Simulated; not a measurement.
# PdO2, PBE: a self-consistent calculation at fixed positions

Program: an electronic-structure code (development build), plane waves with its own PAW datasets. The system is an isolated atom, molecule or cluster in a periodic box.

## Input

Lengths are in Å, energies in eV and positions fractional. Keys for the starting density, mixing and convergence are left out.

```yaml
crystal:
  lattice:
    - [11.884611, 0.0, 0.0]
    - [0.0, 12.320208, 0.0]
    - [0.0, 0.0, 13.807618]
  atoms:
    - { symbol: Pd, position: [0.500635401, 0.499406968, 0.500628649] }
    - { symbol: O, position: [0.450153542, 0.434237775, 0.612539999] }
    - { symbol: O, position: [0.549846458, 0.565762225, 0.387460001] }
kpoints:
  mp_grid: { grid: [1, 1, 1], shift: [0.0, 0.0, 0.0] }
magnetization:
  spin_polarized: false
scf:
  occupations: { method: fermi_dirac }
  lower_state_search: "off"
hamiltonian:
  pseudopotentials: { kind: paw }
  xc: pbe
basis:
  ecutwfc: 420
```

## Result

- Free energy: -8099.5863 eV per cell, -2699.8621 eV per atom (its zero depends on the PAW datasets)
- Energy extrapolated to zero smearing: -8099.4353 eV per cell
- Valence electrons: 30
- k-points at the start of the run: 1
- Spin: not polarised

Electrons near each atom are the smooth valence density's integral over a sphere (radii in Å: Pd 1.40, O 0.95). The spheres may overlap, only waves up to 11 Å⁻¹ are summed, and the values aren't ionic charges.

| Atom | Electrons |
|---|---|
| Pd 1 | 17.43 |
| O 2 | 5.38 |
| O 3 | 5.36 |

Long-wave Fourier components of the smooth valence density, as its integral over the cell times exp(-iG·r), in electrons:

| h k l | d, Å | Re | Im |
|---|---|---|---|
| 0 0 1 | 13.808 | -26.4 | 0.07 |
| 0 1 0 | 12.320 | -28.2 | -0.06 |
| 1 0 0 | 11.885 | -28.6 | 0.07 |
| 0 1 1 | 9.193 | 28.1 | 0.00 |
| 0 1 -1 | 9.193 | 21.8 | 0.12 |
| 1 0 1 | 9.008 | 27.6 | -0.13 |
| 1 0 -1 | 9.008 | 22.8 | 0.00 |
| 1 1 0 | 8.553 | 25.4 | -0.01 |
| 1 -1 0 | 8.553 | 28.4 | -0.13 |
| 1 1 1 | 7.271 | -27.8 | 0.07 |
| 1 1 -1 | 7.271 | -17.7 | -0.06 |
| 1 -1 1 | 7.271 | -24.2 | 0.19 |
| 1 -1 -1 | 7.271 | -25.7 | 0.06 |
| 0 0 2 | 6.904 | 17.8 | -0.12 |

This state isn't known to be the ground state.
